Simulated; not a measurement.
# LiNa3F8, PBE: a self-consistent calculation at fixed positions

Program: an electronic-structure code (development build), plane waves with its own PAW datasets. The cell is a known structure type with other elements put in, at an estimated volume. It was generated, and needn't be a real material.

## Input

Lengths are in Å, energies in eV and positions fractional. Keys for the starting density, mixing and convergence are left out.

```yaml
crystal:
  lattice:
    - [0.0, 5.417692, 0.0]
    - [5.417692, 0.0, 0.0]
    - [2.708846, 2.708846, -5.409801]
  atoms:
    - { symbol: Li, position: [0.0, 0.0, 0.0] }
    - { symbol: Na, position: [0.75, 0.25, 0.5] }
    - { symbol: Na, position: [0.25, 0.75, 0.5] }
    - { symbol: F, position: [0.3489, 0.3489, 0.7748] }
    - { symbol: F, position: [0.3489, 0.8763, 0.7748] }
    - { symbol: F, position: [0.8763, 0.8763, 0.7748] }
    - { symbol: F, position: [0.8763, 0.3489, 0.7748] }
    - { symbol: F, position: [0.6511, 0.1237, 0.2252] }
    - { symbol: F, position: [0.6511, 0.6511, 0.2252] }
    - { symbol: F, position: [0.1237, 0.6511, 0.2252] }
    - { symbol: F, position: [0.1237, 0.1237, 0.2252] }
    - { symbol: Na, position: [0.5, 0.5, 0.0] }
kpoints:
  mp_grid: { grid: [4, 4, 4], shift: [0.0, 0.0, 0.5] }
magnetization:
  spin_polarized: false
scf:
  occupations: { method: fermi_dirac, width: 0.0168 }
  lower_state_search: "off"
hamiltonian:
  pseudopotentials: { kind: paw }
  xc: pbe
basis:
  ecutwfc: 420
```

## Result

- Free energy: -11128.1673 eV per cell, -927.3473 eV per atom (its zero depends on the PAW datasets)
- Energy extrapolated to zero smearing: -11128.1494 eV per cell
- Valence electrons: 86
- k-points at the start of the run: 11
- Spin: not polarised

Electrons near each atom are the smooth valence density's integral over a sphere (radii in Å: Li 1.40, Na 1.40, F 0.96). The spheres may overlap, only waves up to 11 Å⁻¹ are summed, and the values aren't ionic charges.

| Atom | Electrons |
|---|---|
| Li 1 | 2.91 |
| Na 2 | 8.30 |
| Na 3 | 8.30 |
| F 4 | 6.50 |
| F 5 | 6.50 |
| F 6 | 6.50 |
| F 7 | 6.50 |
| F 8 | 6.50 |
| F 9 | 6.50 |
| F 10 | 6.50 |
| F 11 | 6.50 |
| Na 12 | 8.39 |

Long-wave Fourier components of the smooth valence density, as its integral over the cell times exp(-iG·r), in electrons:

| h k l | d, Å | Re | Im |
|---|---|---|---|
| 0 0 1 | 5.410 | 2.62 | 0.00 |
| 0 1 0 | 4.844 | -2.11 | 0.00 |
| 0 1 1 | 4.844 | -2.11 | 0.00 |
| 1 0 0 | 4.844 | -2.11 | 0.00 |
| 1 0 1 | 4.844 | -2.11 | 0.00 |
| 1 1 1 | 3.831 | -4.86 | 0.00 |
| 1 -1 0 | 3.831 | -4.86 | 0.00 |
| 1 1 0 | 3.126 | 22.2 | 0.00 |
| 1 1 2 | 3.126 | 22.2 | 0.00 |
| 1 -1 1 | 3.126 | 22.2 | 0.00 |
| 1 -1 -1 | 3.126 | 22.2 | 0.00 |
| 0 1 2 | 3.002 | -6.80 | 0.00 |
| 0 1 -1 | 3.002 | -6.80 | 0.00 |
| 1 0 2 | 3.002 | -6.80 | 0.00 |

This state isn't known to be the ground state.
